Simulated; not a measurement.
# Pt2YSi2, PBE: a self-consistent calculation at fixed positions

Program: an electronic-structure code (development build), plane waves with its own PAW datasets. The cell is a known structure type with other elements put in, then strained and with its atoms displaced. It was generated, and needn't be a real material.

## Input

Lengths are in Å, energies in eV and positions fractional. Keys for the starting density, mixing and convergence are left out.

```yaml
crystal:
  lattice:
    - [-0.015872, 4.081796, 0.014718]
    - [4.272901, -0.015872, 0.018581]
    - [2.106564, 2.015575, -4.947431]
  atoms:
    - { symbol: Pt, position: [0.759094, 0.231545, 0.531253] }
    - { symbol: Pt, position: [0.313812, 0.73358, 0.502385] }
    - { symbol: "Y", position: [0.973166, 0.017457, 0.01996] }
    - { symbol: Si, position: [0.346015, 0.412506, 0.260795] }
    - { symbol: Si, position: [0.605513, 0.62584, 0.76231] }
kpoints:
  mp_grid: { grid: [5, 5, 4], shift: [0.0, 0.5, 0.0] }
magnetization:
  spin_polarized: false
scf:
  occupations: { method: fermi_dirac }
  lower_state_search: "off"
hamiltonian:
  pseudopotentials: { kind: paw }
  xc: pbe
basis:
  ecutwfc: 420
```

## Result

- Free energy: -30170.5079 eV per cell, -6034.1016 eV per atom (its zero depends on the PAW datasets)
- Energy extrapolated to zero smearing: -30170.4651 eV per cell
- Valence electrons: 55
- k-points at the start of the run: 51
- Spin: not polarised

Electrons near each atom are the smooth valence density's integral over a sphere (radii in Å: Pt 1.40, Y 1.40, Si 1.40). The spheres may overlap, only waves up to 11 Å⁻¹ are summed, and the values aren't ionic charges.

| Atom | Electrons |
|---|---|
| Pt 1 | 17.30 |
| Pt 2 | 17.41 |
| Y 3 | 8.84 |
| Si 4 | 3.93 |
| Si 5 | 4.10 |

Long-wave Fourier components of the smooth valence density, as its integral over the cell times exp(-iG·r), in electrons:

| h k l | d, Å | Re | Im |
|---|---|---|---|
| 0 0 1 | 4.964 | -21.3 | 2.11 |
| 0 1 0 | 3.937 | 3.95 | -0.37 |
| 0 1 1 | 3.912 | 6.51 | -1.12 |
| 1 0 0 | 3.785 | -0.30 | 1.77 |
| 1 0 1 | 3.766 | 5.94 | -0.61 |
| 1 -1 0 | 2.963 | -13.1 | 9.16 |
| 1 1 1 | 2.940 | -13.7 | 4.39 |
| 0 1 -1 | 2.627 | 3.43 | -0.38 |
| 0 1 2 | 2.605 | 1.78 | -1.47 |
| 1 0 -1 | 2.580 | 9.71 | 0.87 |
| 1 0 2 | 2.562 | 5.17 | -0.40 |
| 1 -1 1 | 2.545 | 20.7 | -7.22 |
| 1 -1 -1 | 2.543 | 20.8 | -2.58 |
| 1 1 0 | 2.542 | 22.0 | -1.92 |

This state isn't known to be the ground state.
